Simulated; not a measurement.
# AlNiLa, r2SCAN: a self-consistent calculation at fixed positions

Program: an electronic-structure code (development build), plane waves with its own PAW datasets. The system is an isolated atom, molecule or cluster in a periodic box.

## Input

Lengths are in Å, energies in eV and positions fractional. Keys for the starting density, mixing and convergence are left out.

```yaml
crystal:
  lattice:
    - [11.504152, 0.0, 0.0]
    - [0.0, 11.491844, 0.0]
    - [0.0, 0.0, 11.552553]
  atoms:
    - { symbol: Al, position: [0.393722869, 0.551637053, 0.540821608] }
    - { symbol: Ni, position: [0.545034618, 0.605855444, 0.392073315] }
    - { symbol: La, position: [0.606277131, 0.394144556, 0.607926685] }
kpoints:
  mp_grid: { grid: [1, 1, 1], shift: [0.0, 0.0, 0.0] }
magnetization:
  spin_polarized: false
scf:
  occupations: { method: gaussian, width: 0.0318 }
  lower_state_search: "off"
hamiltonian:
  pseudopotentials: { kind: paw }
  xc: r2scan
basis:
  ecutwfc: 500
```

## Result

- Free energy: -12641.5758 eV per cell, -4213.8586 eV per atom (its zero depends on the PAW datasets)
- Energy extrapolated to zero smearing: -12641.5758 eV per cell
- Valence electrons: 32
- k-points at the start of the run: 1
- Spin: not polarised

Electrons near each atom are the smooth valence density's integral over a sphere (radii in Å: Al 1.40, Ni 1.38, La 1.40). The spheres may overlap, only waves up to 11 Å⁻¹ are summed, and the values aren't ionic charges.

| Atom | Electrons |
|---|---|
| Al 1 | 1.72 |
| Ni 2 | 17.06 |
| La 3 | 8.01 |

Long-wave Fourier components of the smooth valence density, as its integral over the cell times exp(-iG·r), in electrons:

| h k l | d, Å | Re | Im |
|---|---|---|---|
| 0 0 1 | 11.553 | -24.2 | -4.24 |
| 1 0 0 | 11.504 | -26.8 | 9.30 |
| 0 1 0 | 11.492 | -24.3 | 5.75 |
| 1 0 1 | 8.152 | 20.3 | -1.16 |
| 1 0 -1 | 8.152 | 20.5 | -12.2 |
| 0 1 1 | 8.147 | 28.4 | -1.28 |
| 0 1 -1 | 8.147 | 8.57 | -8.29 |
| 1 1 0 | 8.130 | 21.5 | -13.3 |
| 1 -1 0 | 8.130 | 19.6 | -0.21 |
| 1 1 1 | 6.649 | -25.0 | 9.56 |
| 1 1 -1 | 6.649 | -7.54 | 10.6 |
| 1 -1 1 | 6.649 | -6.66 | -8.64 |
| 1 -1 -1 | 6.649 | -23.4 | 7.87 |
| 0 0 2 | 5.776 | 7.08 | 7.69 |

This state isn't known to be the ground state.
